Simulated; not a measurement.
# V3I6Be2Li2P2, a composed functional: a self-consistent calculation at fixed positions

Program: an electronic-structure code (development build), plane waves with its own PAW datasets. The cell is a stack of two films. It was generated, and needn't be a real material.

## Input

Lengths are in Å, energies in eV and positions fractional. Keys for the starting density, mixing and convergence are left out.

```yaml
crystal:
  lattice:
    - [6.344931, -0.103258, -0.060294]
    - [0.061856, -3.861861, 0.008347]
    - [-0.149365, -0.034516, 15.850747]
  atoms:
    - { symbol: V, position: [0.274897, 0.023548, 0.202981] }
    - { symbol: V, position: [0.270911, 0.55125, 0.455699] }
    - { symbol: V, position: [0.24143, 0.077272, 0.702772] }
    - { symbol: I, position: [0.523309, 0.524061, 0.119976] }
    - { symbol: I, position: [0.462937, 0.015825, 0.368894] }
    - { symbol: I, position: [0.48889, 0.538831, 0.629098] }
    - { symbol: I, position: [0.014532, 0.04659, 0.03931] }
    - { symbol: I, position: [0.020933, 0.540923, 0.28975] }
    - { symbol: I, position: [0.983267, 0.02093, 0.529918] }
    - { symbol: Be, position: [0.532333, 0.240393, 0.94541] }
    - { symbol: Be, position: [0.526232, 0.777097, 0.836676] }
    - { symbol: Li, position: [0.914912, 0.784211, 0.924541] }
    - { symbol: Li, position: [0.245469, 0.277264, 0.849157] }
    - { symbol: P, position: [0.353616, 0.768022, 0.929782] }
    - { symbol: P, position: [0.811041, 0.291628, 0.835969] }
kpoints:
  mp_grid: { grid: [3, 5, 2], shift: [0.5, 0.0, 0.0] }
magnetization:
  spin_polarized: false
scf:
  occupations: { method: fermi_dirac }
  lower_state_search: "off"
hamiltonian:
  pseudopotentials: { kind: paw }
  xc: { exchange: { pbe: 0.26, rpbe: 0.74 }, correlation: lyp }
basis:
  ecutwfc: 420
```

## Result

- Free energy: -55953.8963 eV per cell, -3730.2598 eV per atom (its zero depends on the PAW datasets)
- Energy extrapolated to zero smearing: -55953.4897 eV per cell
- Valence electrons: 161
- k-points at the start of the run: 16
- Spin: not polarised

Electrons near each atom are the smooth valence density's integral over a sphere (radii in Å: V 1.40, I 1.40, Be 1.31, Li 1.40, P 1.39). The spheres may overlap, only waves up to 11 Å⁻¹ are summed, and the values aren't ionic charges.

| Atom | Electrons |
|---|---|
| V 1 | 11.77 |
| V 2 | 11.87 |
| V 3 | 11.73 |
| I 4 | 15.12 |
| I 5 | 15.20 |
| I 6 | 15.12 |
| I 7 | 15.21 |
| I 8 | 15.13 |
| I 9 | 15.11 |
| Be 10 | 1.71 |
| Be 11 | 2.03 |
| Li 12 | 3.26 |
| Li 13 | 3.02 |
| P 14 | 4.83 |
| P 15 | 4.29 |

Long-wave Fourier components of the smooth valence density, as its integral over the cell times exp(-iG·r), in electrons:

| h k l | d, Å | Re | Im |
|---|---|---|---|
| 0 0 1 | 15.848 | -13.2 | -19.9 |
| 0 0 2 | 7.924 | 5.74 | -13.7 |
| 1 0 0 | 6.342 | -3.79 | -38.3 |
| 1 0 -1 | 5.927 | 11.1 | 15.1 |
| 1 0 1 | 5.849 | -1.58 | 9.23 |
| 0 0 3 | 5.283 | 7.96 | -2.20 |
| 1 0 -2 | 4.998 | 13.5 | 0.86 |
| 1 0 2 | 4.906 | 11.3 | 17.1 |
| 1 0 -3 | 4.098 | 3.60 | -17.2 |
| 1 0 3 | 4.021 | -8.06 | 13.3 |
| 0 0 4 | 3.962 | -7.58 | -3.09 |
| 0 1 0 | 3.860 | 9.08 | -1.16 |
| 0 1 1 | 3.755 | 8.61 | -0.33 |
| 0 1 -1 | 3.747 | -2.90 | -5.76 |

This state isn't known to be the ground state.
